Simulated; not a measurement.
# S4GeHgCu2, r2SCAN: a self-consistent calculation at fixed positions

Program: an electronic-structure code (development build), plane waves with its own PAW datasets. The cell is strained, with displaced atoms. It was generated, and needn't be a real material.

## Input

Lengths are in Å, energies in eV and positions fractional. Keys for the starting density, mixing and convergence are left out.

```yaml
crystal:
  lattice:
    - [0.106273, 5.306187, 0.043128]
    - [5.339231, 0.106273, 0.043655]
    - [2.680816, 2.664801, -5.121724]
  atoms:
    - { symbol: S, position: [0.394497, 0.40731, 0.736563] }
    - { symbol: S, position: [0.608141, 0.142622, 0.265871] }
    - { symbol: S, position: [0.868896, 0.856508, 0.734365] }
    - { symbol: S, position: [0.141887, 0.605495, 0.26781] }
    - { symbol: Ge, position: [0.510771, 0.500964, 0.996417] }
    - { symbol: Hg, position: [0.00243, 0.989974, 0.990701] }
    - { symbol: Cu, position: [0.751392, 0.248233, 0.506764] }
    - { symbol: Cu, position: [0.252406, 0.744732, 0.497805] }
kpoints:
  mp_grid: { grid: [4, 4, 4], shift: [0.5, 0.0, 0.5] }
magnetization:
  spin_polarized: true
scf:
  occupations: { method: fermi_dirac }
hamiltonian:
  pseudopotentials: { kind: paw }
  xc: r2scan
basis:
  ecutwfc: 500
```

## Result

- Free energy: -35018.9604 eV per cell, -4377.3701 eV per atom (its zero depends on the PAW datasets)
- Energy extrapolated to zero smearing: -35018.9601 eV per cell
- Valence electrons: 96
- k-points at the start of the run: 32
- Spin: collinear, with every site's spin moment under 0.01 μB

Electrons near each atom are the smooth valence density's integral over a sphere (radii in Å: S 1.32, Ge 1.40, Hg 1.40, Cu 1.40). The spheres may overlap, only waves up to 11 Å⁻¹ are summed, and the values aren't ionic charges.

| Atom | Electrons |
|---|---|
| S 1 | 5.60 |
| S 2 | 5.58 |
| S 3 | 5.65 |
| S 4 | 5.60 |
| Ge 5 | 13.45 |
| Hg 6 | 18.82 |
| Cu 7 | 18.95 |
| Cu 8 | 19.11 |

Long-wave Fourier components of the smooth valence density, as the integral over the cell of the density times exp(-iG·r), in electrons:

| h k l | d, Å | Re | Im |
|---|---|---|---|
| 0 0 1 | 5.164 | -7.47 | 1.74 |
| 0 1 0 | 4.771 | 2.57 | 1.37 |
| 1 0 0 | 4.747 | 3.41 | 0.40 |
| 0 1 1 | 4.710 | 4.24 | 1.46 |
| 1 0 1 | 4.687 | 2.64 | 1.42 |
| 1 1 1 | 3.838 | -6.46 | 0.38 |
| 1 -1 0 | 3.688 | -6.56 | -0.65 |
| 1 1 0 | 3.115 | 52.7 | 11.2 |
| 1 1 2 | 3.047 | 50.9 | -9.22 |
| 1 -1 1 | 3.002 | 51.3 | 8.24 |
| 1 -1 -1 | 3.002 | 51.1 | -13.4 |
| 0 1 -1 | 2.914 | 3.44 | 0.39 |
| 1 0 -1 | 2.908 | 4.41 | -0.14 |
| 0 1 2 | 2.872 | 1.73 | 1.57 |

This state isn't known to be the ground state.
